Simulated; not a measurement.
# Sn2Er2Pt4, a composed functional: a self-consistent calculation at fixed positions

Program: an electronic-structure code (development build), plane waves with its own PAW datasets. The cell is strained, with displaced atoms. It was generated, and needn't be a real material.

## Input

Lengths are in Å, energies in eV and positions fractional. Keys for the starting density, mixing and convergence are left out.

```yaml
crystal:
  lattice:
    - [2.263391, 3.904506, -0.009724]
    - [-2.254259, 3.899233, -0.006648]
    - [-0.006113, -0.018785, 8.962089]
  atoms:
    - { symbol: Sn, position: [0.994281, 0.039703, 0.004365] }
    - { symbol: Sn, position: [0.022121, 0.977926, 0.48687] }
    - { symbol: Er, position: [0.358802, 0.325355, 0.250648] }
    - { symbol: Er, position: [0.733062, 0.695774, 0.75879] }
    - { symbol: Pt, position: [0.273334, 0.378751, 0.592473] }
    - { symbol: Pt, position: [0.644529, 0.602032, 0.070525] }
    - { symbol: Pt, position: [0.31511, 0.319273, 0.899617] }
    - { symbol: Pt, position: [0.646434, 0.698496, 0.406019] }
kpoints:
  mp_grid: { grid: [5, 5, 2], shift: [0.5, 0.0, 0.5] }
magnetization:
  spin_polarized: false
scf:
  occupations: { method: fermi_dirac }
  lower_state_search: "off"
hamiltonian:
  pseudopotentials: { kind: paw }
  xc: { exchange: rpw86, correlation: lda }
basis:
  ecutwfc: 420
```

## Result

- Free energy: -87498.8071 eV per cell, -10937.3509 eV per atom (its zero depends on the PAW datasets)
- Energy extrapolated to zero smearing: -87498.2402 eV per cell
- Valence electrons: 144
- k-points at the start of the run: 25
- Spin: not polarised

Electrons near each atom are the smooth valence density's integral over a sphere (radii in Å: Sn 1.40, Er 1.40, Pt 1.40). The spheres may overlap, only waves up to 11 Å⁻¹ are summed, and the values aren't ionic charges.

| Atom | Electrons |
|---|---|
| Sn 1 | 12.75 |
| Sn 2 | 12.56 |
| Er 3 | 20.15 |
| Er 4 | 20.28 |
| Pt 5 | 17.20 |
| Pt 6 | 17.34 |
| Pt 7 | 17.25 |
| Pt 8 | 17.17 |

Long-wave Fourier components of the smooth valence density, as its integral over the cell times exp(-iG·r), in electrons:

| h k l | d, Å | Re | Im |
|---|---|---|---|
| 0 0 1 | 8.962 | 1.85 | 1.14 |
| 0 0 2 | 4.481 | 10.0 | 5.93 |
| 1 0 0 | 3.914 | -16.2 | -1.62 |
| 0 1 0 | 3.906 | -24.1 | -0.86 |
| 1 1 0 | 3.902 | -26.1 | 2.52 |
| 1 0 -1 | 3.591 | 2.00 | -6.83 |
| 1 1 -1 | 3.583 | 5.22 | 8.08 |
| 1 0 1 | 3.582 | -8.21 | 15.4 |
| 0 1 -1 | 3.582 | 5.19 | -7.18 |
| 0 1 1 | 3.579 | -11.0 | -8.39 |
| 1 1 1 | 3.572 | 3.76 | -20.4 |
| 0 0 3 | 2.987 | 1.22 | -2.66 |
| 1 0 -2 | 2.953 | 21.0 | 0.48 |
| 1 1 -2 | 2.949 | 27.0 | -5.39 |

This state isn't known to be the ground state.
